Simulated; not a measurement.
# B2Cl6, a composed functional: a self-consistent calculation at fixed positions

Program: an electronic-structure code (development build), plane waves with its own PAW datasets. The cell is a known structure type with other elements put in, then strained and with its atoms displaced. It was generated, and needn't be a real material.

## Input

Lengths are in Å, energies in eV and positions fractional. Keys for the starting density, mixing and convergence are left out.

```yaml
crystal:
  lattice:
    - [6.091804, -1.6e-05, -0.010717]
    - [-3.045916, 5.269574, 0.009508]
    - [-0.011411, 0.005101, 6.475887]
  atoms:
    - { symbol: B, position: [0.320526, 0.674642, 0.242184] }
    - { symbol: B, position: [0.661109, 0.334806, 0.737973] }
    - { symbol: Cl, position: [0.044332, 0.356861, 0.255795] }
    - { symbol: Cl, position: [0.700153, 0.057295, 0.76083] }
    - { symbol: Cl, position: [0.636283, 0.658115, 0.227628] }
    - { symbol: Cl, position: [0.940809, 0.634612, 0.755212] }
    - { symbol: Cl, position: [0.323409, 0.953457, 0.25971] }
    - { symbol: Cl, position: [0.356907, 0.31219, 0.76239] }
kpoints:
  mp_grid: { grid: [2, 2, 2], shift: [0, 0, 0] }
magnetization:
  spin_polarized: false
scf:
  occupations: { method: fermi_dirac }
hamiltonian:
  pseudopotentials: { kind: paw }
  xc:
    exchange: pbe
    correlation: pbe
    exx: [{ coeff: 0.275, omega: 0.858 }, { coeff: 0.034 }]
basis:
  ecutwfc: 420
```

## Result

The hybrid ran on the mesh above. Its free energy and density were then corrected to a 4×4×3 mesh, by adding the change that a PBE run showed between the two meshes.

- Free energy: -6798.9985 eV per cell, -849.8748 eV per atom (its zero depends on the PAW datasets)
- Valence electrons: 48
- k-points at the start of the run: 8
- Spin: not polarised

Electrons near each atom are the smooth valence density's integral over a sphere (radii in Å: B 1.15, Cl 1.28). The spheres may overlap, only waves up to 11 Å⁻¹ are summed, and the values aren't ionic charges.

| Atom | Electrons |
|---|---|
| B 1 | 3.12 |
| B 2 | 3.21 |
| Cl 3 | 6.28 |
| Cl 4 | 6.28 |
| Cl 5 | 6.20 |
| Cl 6 | 6.33 |
| Cl 7 | 6.37 |
| Cl 8 | 6.30 |

Long-wave Fourier components of the smooth valence density, as its integral over the cell times exp(-iG·r), in electrons:

| h k l | d, Å | Re | Im |
|---|---|---|---|
| 0 0 1 | 6.476 | 1.27 | 0.05 |
| 1 -1 0 | 5.274 | -2.65 | -0.71 |
| 1 0 0 | 5.274 | -2.80 | 0.63 |
| 0 1 0 | 5.270 | -3.87 | -0.94 |
| 1 -1 -1 | 4.097 | -5.60 | -0.24 |
| 1 0 -1 | 4.094 | 6.91 | 0.29 |
| 0 1 1 | 4.090 | 6.76 | 0.82 |
| 1 0 1 | 4.085 | -8.24 | 1.19 |
| 0 1 -1 | 4.084 | -7.65 | -0.01 |
| 1 -1 1 | 4.082 | 7.65 | 0.83 |
| 0 0 2 | 3.238 | -25.3 | 0.69 |
| 2 -1 0 | 3.046 | -6.83 | 0.95 |
| 1 -2 0 | 3.043 | -9.12 | 0.64 |
| 1 1 0 | 3.043 | -6.87 | -0.66 |

This state isn't known to be the ground state.
